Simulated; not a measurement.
# Gd2S4Rb2, r2SCAN +U: a self-consistent calculation at fixed positions

Program: an electronic-structure code (development build), plane waves with its own PAW datasets. The cell is a known structure type with other elements put in, at an estimated volume. It was generated, and needn't be a real material.

## Input

Lengths are in Å, energies in eV and positions fractional. Keys for the starting density, mixing and convergence are left out.

```yaml
crystal:
  lattice:
    - [0.0, 7.163358, 0.0]
    - [-2.067885, 1.193893, 7.613361]
    - [2.067885, 1.193893, 7.613361]
  atoms:
    - { symbol: Gd, position: [0.25, 0.25, 0.25], spin: 7.0 }
    - { symbol: Gd, position: [0.75, 0.75, 0.75], spin: 7.0 }
    - { symbol: S, position: [0.38395, 0.84815, 0.84815], spin: 0.0 }
    - { symbol: S, position: [0.88395, 0.34815, 0.34815], spin: 0.0 }
    - { symbol: S, position: [0.11605, 0.65185, 0.65185], spin: 0.0 }
    - { symbol: S, position: [0.61605, 0.15185, 0.15185], spin: 0.0 }
    - { symbol: Rb, position: [0.0, 0.0, 0.0], spin: 0.0 }
    - { symbol: Rb, position: [0.5, 0.5, 0.5], spin: 0.0 }
kpoints:
  mp_grid: { grid: [3, 5, 5], shift: [0.5, 0.0, 0.0] }
magnetization:
  spin_polarized: true
  magnetic_field: -21.08
scf:
  occupations: { method: fermi_dirac, width: 0.0305 }
hamiltonian:
  pseudopotentials: { kind: paw }
  xc: r2scan
  hubbard:
    projectors: all-electron-ortho-atomic
    sites: [{ species: Gd, l: f, u: 4.24, j: 0.9 }]
basis:
  ecutwfc: 500
```

## Result

- Free energy: -28888.4698 eV per cell, -3611.0587 eV per atom (its zero depends on the PAW datasets)
- Energy extrapolated to zero smearing: -28888.4698 eV per cell
- Valence electrons: 78
- k-points at the start of the run: 24
- Spin: collinear
- Total spin moment of the cell: about -14.0 μB

Electrons near each atom are the smooth valence density's integral over a sphere (radii in Å: Gd 1.40, S 1.32, Rb 1.40). The spheres may overlap, only waves up to 11 Å⁻¹ are summed, and the values aren't ionic charges. The spin moments are the program's own, from other spheres that don't overlap.

| Atom | Electrons | Spin moment, μB |
|---|---|---|
| Gd 1 | 15.57 | -7.01 |
| Gd 2 | 15.57 | -7.01 |
| S 3 | 5.40 | 0.05 |
| S 4 | 5.40 | 0.05 |
| S 5 | 5.40 | 0.05 |
| S 6 | 5.40 | 0.05 |
| Rb 7 | 7.48 | 0.00 |
| Rb 8 | 7.48 | 0.00 |

Long-wave Fourier components of the smooth valence density, as its integral over the cell times exp(-iG·r), in electrons:

| h k l | d, Å | Re | Im |
|---|---|---|---|
| 0 1 1 | 7.613 | -23.9 | 0.00 |
| 0 2 2 | 3.807 | 23.5 | 0.00 |
| 1 1 0 | 3.538 | -11.7 | 0.00 |
| 1 0 1 | 3.538 | -11.7 | 0.00 |
| 2 0 0 | 3.538 | -11.7 | 0.00 |
| 1 -1 0 | 3.417 | 19.7 | 0.00 |
| 1 0 -1 | 3.417 | 19.7 | 0.00 |
| 2 1 1 | 3.417 | 19.7 | 0.00 |
| 1 2 1 | 3.034 | 39.4 | 0.00 |
| 1 1 2 | 3.034 | 39.4 | 0.00 |
| 2 -1 -1 | 3.034 | 39.4 | 0.00 |
| 1 -2 -1 | 2.819 | -6.85 | 0.00 |
| 1 -1 -2 | 2.819 | -6.85 | 0.00 |
| 2 2 2 | 2.819 | -6.85 | 0.00 |

This state isn't known to be the ground state.
